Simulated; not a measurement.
# K2Te2Y2S6, r2SCAN: a self-consistent calculation at fixed positions

Program: an electronic-structure code (development build), plane waves with its own PAW datasets. The cell is a known structure type with other elements put in, at an estimated volume. It was generated, and needn't be a real material.

## Input

Lengths are in Å, energies in eV and positions fractional. Keys for the starting density, mixing and convergence are left out.

```yaml
crystal:
  lattice:
    - [4.263684, 0.0, 0.0]
    - [2.131842, -7.34993, 0.0]
    - [0.0, 0.0, -10.9516]
  atoms:
    - { symbol: K, position: [0.74013, 0.51974, 0.75] }
    - { symbol: K, position: [0.25987, 0.48026, 0.25] }
    - { symbol: Te, position: [0.4537, 0.0926, 0.75] }
    - { symbol: Te, position: [0.5463, 0.9074, 0.25] }
    - { symbol: "Y", position: [0.0, 0.0, 0.0] }
    - { symbol: "Y", position: [0.0, 0.0, 0.5] }
    - { symbol: S, position: [0.06374, 0.87252, 0.75] }
    - { symbol: S, position: [0.93626, 0.12748, 0.25] }
    - { symbol: S, position: [0.37303, 0.25394, 0.96115] }
    - { symbol: S, position: [0.62697, 0.74606, 0.46115] }
    - { symbol: S, position: [0.62697, 0.74606, 0.03885] }
    - { symbol: S, position: [0.37303, 0.25394, 0.53885] }
kpoints:
  mp_grid: { grid: [5, 3, 2], shift: [0.0, 0.0, 0.0] }
magnetization:
  spin_polarized: false
scf:
  occupations: { method: fermi_dirac }
  lower_state_search: "off"
hamiltonian:
  pseudopotentials: { kind: paw }
  xc: r2scan
basis:
  ecutwfc: 500
```

## Result

- Free energy: -30240.0419 eV per cell, -2520.0035 eV per atom (its zero depends on the PAW datasets)
- Energy extrapolated to zero smearing: -30239.9061 eV per cell
- Valence electrons: 108
- k-points at the start of the run: 16
- Spin: not polarised

Electrons near each atom are the smooth valence density's integral over a sphere (radii in Å: K 1.40, Te 1.40, Y 1.40, S 1.32). The spheres may overlap, only waves up to 11 Å⁻¹ are summed, and the values aren't ionic charges.

| Atom | Electrons |
|---|---|
| K 1 | 7.80 |
| K 2 | 7.80 |
| Te 3 | 14.06 |
| Te 4 | 14.06 |
| Y 5 | 8.68 |
| Y 6 | 8.68 |
| S 7 | 5.32 |
| S 8 | 5.32 |
| S 9 | 5.29 |
| S 10 | 5.29 |
| S 11 | 5.29 |
| S 12 | 5.29 |

Long-wave Fourier components of the smooth valence density, as its integral over the cell times exp(-iG·r), in electrons:

| h k l | d, Å | Re | Im |
|---|---|---|---|
| 0 1 0 | 7.350 | 33.7 | 0.00 |
| 0 1 1 | 6.103 | 10.8 | 0.00 |
| 0 1 -1 | 6.103 | -10.8 | 0.00 |
| 0 0 2 | 5.476 | -16.8 | 0.00 |
| 0 1 2 | 4.391 | 1.11 | 0.00 |
| 0 1 -2 | 4.391 | 1.11 | 0.00 |
| 1 0 0 | 4.095 | -13.1 | 0.00 |
| 1 1 0 | 4.095 | -13.1 | 0.00 |
| 1 0 1 | 3.836 | -0.25 | 0.00 |
| 1 0 -1 | 3.836 | 0.25 | 0.00 |
| 1 1 1 | 3.836 | 0.25 | 0.00 |
| 1 1 -1 | 3.836 | -0.25 | 0.00 |
| 0 2 0 | 3.675 | 18.1 | 0.00 |
| 0 2 1 | 3.484 | 15.2 | 0.00 |

This state isn't known to be the ground state.
